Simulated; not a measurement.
# Zn4P4Ca2, a composed functional: a self-consistent calculation at fixed positions

Program: an electronic-structure code (development build), plane waves with its own PAW datasets. The cell is strained, with displaced atoms. It was generated, and needn't be a real material.

## Input

Lengths are in Å, energies in eV and positions fractional. Keys for the starting density, mixing and convergence are left out.

```yaml
crystal:
  lattice:
    - [6.201761, 3.374786, -0.028094]
    - [-2.146133, 3.511409, 0.045989]
    - [-0.062708, 0.053695, 6.653983]
  atoms:
    - { symbol: Zn, position: [0.157255, 0.457132, 0.595043] }
    - { symbol: Zn, position: [0.678313, 0.969074, 0.638902] }
    - { symbol: Zn, position: [0.39947, 0.018988, 0.350064] }
    - { symbol: Zn, position: [0.857031, 0.481594, 0.384096] }
    - { symbol: P, position: [0.14894, 0.522545, 0.311933] }
    - { symbol: P, position: [0.645149, 0.000419, 0.263264] }
    - { symbol: P, position: [0.357252, 0.975888, 0.734236] }
    - { symbol: P, position: [0.858343, 0.543459, 0.772593] }
    - { symbol: Ca, position: [0.008529, 0.998443, 0.02584] }
    - { symbol: Ca, position: [0.481515, 0.466629, 0.013919] }
kpoints:
  mp_grid: { grid: [3, 5, 3], shift: [0.0, 0.0, 0.0] }
magnetization:
  spin_polarized: false
scf:
  occupations: { method: methfessel_paxton, width: 0.2813 }
  lower_state_search: "off"
hamiltonian:
  pseudopotentials: { kind: paw }
  xc: { exchange: r2scan, correlation: pbe }
basis:
  ecutwfc: 500
```

## Result

- Free energy: -19984.5992 eV per cell, -1998.4599 eV per atom (its zero depends on the PAW datasets)
- Energy extrapolated to zero smearing: -19984.6000 eV per cell
- Valence electrons: 88
- k-points at the start of the run: 23
- Spin: not polarised

Electrons near each atom are the smooth valence density's integral over a sphere (radii in Å: Zn 1.40, P 1.39, Ca 1.40). The spheres may overlap, only waves up to 11 Å⁻¹ are summed, and the values aren't ionic charges.

| Atom | Electrons |
|---|---|
| Zn 1 | 11.81 |
| Zn 2 | 11.33 |
| Zn 3 | 11.83 |
| Zn 4 | 11.47 |
| P 5 | 5.29 |
| P 6 | 5.26 |
| P 7 | 4.63 |
| P 8 | 4.64 |
| Ca 9 | 8.43 |
| Ca 10 | 8.46 |

Long-wave Fourier components of the smooth valence density, as its integral over the cell times exp(-iG·r), in electrons:

| h k l | d, Å | Re | Im |
|---|---|---|---|
| 1 0 0 | 7.051 | -0.80 | 1.29 |
| 0 0 1 | 6.653 | -15.5 | -3.34 |
| 1 0 -1 | 4.857 | -0.06 | -2.80 |
| 1 0 1 | 4.822 | -3.58 | 0.78 |
| 0 1 0 | 4.109 | 0.41 | -2.65 |
| 1 -1 0 | 3.630 | -12.1 | 3.63 |
| 0 1 1 | 3.532 | 0.77 | 1.00 |
| 2 0 0 | 3.526 | 1.56 | 2.80 |
| 1 1 0 | 3.475 | -18.6 | 3.47 |
| 0 1 -1 | 3.461 | 5.59 | 0.90 |
| 0 0 2 | 3.326 | 3.40 | -0.58 |
| 1 -1 -1 | 3.219 | 38.0 | -11.0 |
| 1 -1 1 | 3.155 | 10.4 | -1.03 |
| 2 0 -1 | 3.125 | 3.58 | 9.70 |

This state isn't known to be the ground state.
